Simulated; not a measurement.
# Ga2AgS4, a composed functional: a self-consistent calculation at fixed positions

Program: an electronic-structure code (development build), plane waves with its own PAW datasets. The cell is a known structure type with other elements put in, at an estimated volume. It was generated, and needn't be a real material.

## Input

Lengths are in Å, energies in eV and positions fractional. Keys for the starting density, mixing and convergence are left out.

```yaml
crystal:
  lattice:
    - [0.0, 5.531799, 0.0]
    - [5.531799, 0.0, 0.0]
    - [2.765899, 2.765899, -4.997072]
  atoms:
    - { symbol: Ga, position: [0.5, 0.5, 0.0] }
    - { symbol: Ga, position: [0.75, 0.25, 0.5] }
    - { symbol: Ag, position: [0.0, 0.0, 0.0] }
    - { symbol: S, position: [0.4, 0.41, 0.72] }
    - { symbol: S, position: [0.59, 0.12, 0.28] }
    - { symbol: S, position: [0.88, 0.87, 0.72] }
    - { symbol: S, position: [0.13, 0.6, 0.28] }
kpoints:
  mp_grid: { grid: [4, 4, 4], shift: [0.0, 0.0, 0.0] }
magnetization:
  spin_polarized: false
scf:
  occupations: { method: gaussian, width: 0.0301 }
  lower_state_search: "off"
hamiltonian:
  pseudopotentials: { kind: paw }
  xc: { exchange: r2scan, correlation: pbe }
basis:
  ecutwfc: 500
```

## Result

- Free energy: -18810.3154 eV per cell, -2687.1879 eV per atom (its zero depends on the PAW datasets)
- Energy extrapolated to zero smearing: -18810.3126 eV per cell
- Valence electrons: 69
- k-points at the start of the run: 14
- Spin: not polarised

Electrons near each atom are the smooth valence density's integral over a sphere (radii in Å: Ga 1.40, Ag 1.40, S 1.32). The spheres may overlap, only waves up to 11 Å⁻¹ are summed, and the values aren't ionic charges.

| Atom | Electrons |
|---|---|
| Ga 1 | 12.22 |
| Ga 2 | 12.33 |
| Ag 3 | 18.06 |
| S 4 | 5.38 |
| S 5 | 5.38 |
| S 6 | 5.38 |
| S 7 | 5.38 |

Long-wave Fourier components of the smooth valence density, as its integral over the cell times exp(-iG·r), in electrons:

| h k l | d, Å | Re | Im |
|---|---|---|---|
| 0 0 1 | 4.997 | 12.7 | 0.00 |
| 0 1 0 | 4.840 | 4.01 | -10.4 |
| 0 1 1 | 4.840 | 4.01 | 10.4 |
| 1 0 0 | 4.840 | 4.01 | 10.4 |
| 1 0 1 | 4.840 | 4.01 | -10.4 |
| 1 1 1 | 3.912 | 14.8 | 0.00 |
| 1 -1 0 | 3.912 | 14.8 | 0.00 |
| 1 1 2 | 3.080 | 31.1 | -10.7 |
| 1 1 0 | 3.080 | 31.1 | 10.7 |
| 1 -1 1 | 3.080 | 31.1 | 10.7 |
| 1 -1 -1 | 3.080 | 31.1 | -10.7 |
| 0 1 2 | 2.854 | 4.24 | -8.81 |
| 1 0 2 | 2.854 | 4.24 | 8.81 |
| 0 1 -1 | 2.854 | 4.24 | 8.81 |

This state isn't known to be the ground state.
